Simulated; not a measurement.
# Cr6Al2O2Cl2, PBE: a self-consistent calculation at fixed positions

Program: an electronic-structure code (development build), plane waves with its own PAW datasets. The cell is a stack of two films. It was generated, and needn't be a real material.

## Input

Lengths are in Å, energies in eV and positions fractional. Keys for the starting density, mixing and convergence are left out.

```yaml
crystal:
  lattice:
    - [4.426774, -0.000136, -0.00827]
    - [0.358413, -3.10244, -0.028678]
    - [-0.02583, 0.123331, 13.895241]
  atoms:
    - { symbol: Cr, position: [0.991698, 0.72877, 0.063817] }
    - { symbol: Cr, position: [0.756075, 0.347042, 0.213962] }
    - { symbol: Cr, position: [0.506119, 0.972884, 0.366839] }
    - { symbol: Cr, position: [0.467389, 0.987891, 0.092173] }
    - { symbol: Cr, position: [0.213134, 0.600422, 0.240878] }
    - { symbol: Cr, position: [0.01667, 0.236224, 0.381241] }
    - { symbol: Al, position: [0.166843, 0.532295, 0.509762] }
    - { symbol: Al, position: [0.657571, 0.036401, 0.960526] }
    - { symbol: O, position: [0.651243, 0.554037, 0.968443] }
    - { symbol: O, position: [0.164226, 0.041172, 0.502776] }
    - { symbol: Cl, position: [0.671428, 0.529671, 0.63191] }
    - { symbol: Cl, position: [0.166359, 0.088236, 0.844601] }
kpoints:
  mp_grid: { grid: [4, 6, 2], shift: [0.0, 0.0, 0.5] }
magnetization:
  spin_polarized: false
scf:
  occupations: { method: fermi_dirac }
  lower_state_search: "off"
hamiltonian:
  pseudopotentials: { kind: paw }
  xc: pbe
basis:
  ecutwfc: 420
```

## Result

- Free energy: -24627.1852 eV per cell, -2052.2654 eV per atom (its zero depends on the PAW datasets)
- Energy extrapolated to zero smearing: -24626.9840 eV per cell
- Valence electrons: 116
- k-points at the start of the run: 24
- Spin: not polarised

Electrons near each atom are the smooth valence density's integral over a sphere (radii in Å: Cr 1.40, Al 1.40, O 0.95, Cl 1.28). The spheres may overlap, only waves up to 11 Å⁻¹ are summed, and the values aren't ionic charges.

| Atom | Electrons |
|---|---|
| Cr 1 | 13.62 |
| Cr 2 | 13.54 |
| Cr 3 | 13.41 |
| Cr 4 | 13.79 |
| Cr 5 | 13.57 |
| Cr 6 | 14.10 |
| Al 7 | 4.95 |
| Al 8 | 5.41 |
| O 9 | 6.02 |
| O 10 | 6.07 |
| Cl 11 | 6.11 |
| Cl 12 | 6.13 |

Long-wave Fourier components of the smooth valence density, as its integral over the cell times exp(-iG·r), in electrons:

| h k l | d, Å | Re | Im |
|---|---|---|---|
| 0 0 1 | 13.893 | 7.71 | -46.5 |
| 0 0 2 | 6.947 | 1.38 | -0.23 |
| 0 0 3 | 4.631 | 7.41 | -9.15 |
| 1 0 0 | 4.397 | 2.98 | -2.34 |
| 1 0 -1 | 4.194 | -1.13 | 7.26 |
| 1 0 1 | 4.191 | -5.30 | 5.28 |
| 1 0 -2 | 3.718 | -6.67 | -3.60 |
| 1 0 2 | 3.713 | 9.78 | 4.97 |
| 0 0 4 | 3.473 | -9.03 | -6.62 |
| 1 0 -3 | 3.192 | -2.12 | 11.1 |
| 1 0 3 | 3.186 | -9.79 | 8.22 |
| 0 1 0 | 3.102 | 5.06 | -0.88 |
| 0 1 -1 | 3.039 | -2.72 | 14.6 |
| 0 1 1 | 3.016 | -7.48 | 14.6 |

This state isn't known to be the ground state.
